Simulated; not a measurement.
# N3O6CdCs, a composed functional: a self-consistent calculation at fixed positions

Program: an electronic-structure code (development build), plane waves with its own PAW datasets. The cell is a slab in vacuum. It was generated, and needn't be a real material.

## Input

Lengths are in Å, energies in eV and positions fractional. Keys for the starting density, mixing and convergence are left out.

```yaml
crystal:
  lattice:
    - [5.344306, 0.0, 0.0]
    - [0.081656, 5.502141, 0.0]
    - [0.0, 0.0, 21.61240205]
  atoms:
    - { symbol: "N", position: [0.487567, 0.053798, 0.41466056] }
    - { symbol: "N", position: [0.08951, 0.483038, 0.40208459] }
    - { symbol: "N", position: [0.045987, 0.099577, 0.51320967] }
    - { symbol: O, position: [0.616973, 0.860106, 0.3932927] }
    - { symbol: O, position: [0.020217, 0.614471, 0.6067073] }
    - { symbol: O, position: [0.887323, 0.983202, 0.54321403] }
    - { symbol: Cd, position: [0.026152, 0.015688, 0.39727523] }
    - { symbol: O, position: [0.599812, 0.252662, 0.41313482] }
    - { symbol: O, position: [0.08026, 0.570439, 0.45509924] }
    - { symbol: O, position: [0.271829, 0.075433, 0.53428298] }
    - { symbol: Cs, position: [0.572538, 0.554759, 0.52837971] }
kpoints:
  mp_grid: { grid: [4, 3, 1], shift: [0.5, 0.0, 0.0] }
magnetization:
  spin_polarized: false
scf:
  occupations: { method: gaussian, width: 0.0806 }
  lower_state_search: "off"
hamiltonian:
  pseudopotentials: { kind: paw }
  xc: { exchange: rpbe, correlation: pbe }
efield:
  axis: 3
  dipole_correction: true
basis:
  ecutwfc: 420
```

## Result

- Free energy: -18500.3434 eV per cell, -1681.8494 eV per atom (its zero depends on the PAW datasets)
- Energy extrapolated to zero smearing: -18500.3117 eV per cell
- Valence electrons: 80
- k-points at the start of the run: 6
- Spin: not polarised

Electrons near each atom are the smooth valence density's integral over a sphere (radii in Å: N 1.02, O 0.95, Cd 1.40, Cs 1.40). The spheres may overlap, only waves up to 11 Å⁻¹ are summed, and the values aren't ionic charges.

| Atom | Electrons |
|---|---|
| N 1 | 5.71 |
| N 2 | 5.15 |
| N 3 | 5.86 |
| O 4 | 5.77 |
| O 5 | 5.18 |
| O 6 | 5.88 |
| Cd 7 | 18.50 |
| O 8 | 5.91 |
| O 9 | 5.85 |
| O 10 | 5.82 |
| Cs 11 | 6.72 |

Long-wave Fourier components of the smooth valence density, as its integral over the cell times exp(-iG·r), in electrons:

| h k l | d, Å | Re | Im |
|---|---|---|---|
| 0 0 1 | 21.612 | -69.4 | -17.1 |
| 0 0 2 | 10.806 | 42.2 | 26.3 |
| 0 0 3 | 7.204 | -9.48 | -23.6 |
| 0 1 0 | 5.502 | 19.2 | -1.18 |
| 0 0 4 | 5.403 | -16.3 | 10.4 |
| 1 0 0 | 5.344 | 20.0 | -2.33 |
| 0 1 1 | 5.332 | -19.7 | -9.77 |
| 0 1 -1 | 5.332 | -12.4 | 12.9 |
| 1 0 1 | 5.188 | -16.2 | -0.48 |
| 1 0 -1 | 5.188 | -16.9 | 5.19 |
| 0 1 2 | 4.903 | 13.8 | 14.2 |
| 0 1 -2 | 4.903 | 2.20 | -19.2 |
| 1 0 2 | 4.790 | 7.52 | 2.04 |
| 1 0 -2 | 4.790 | 8.15 | -6.85 |

This state isn't known to be the ground state.
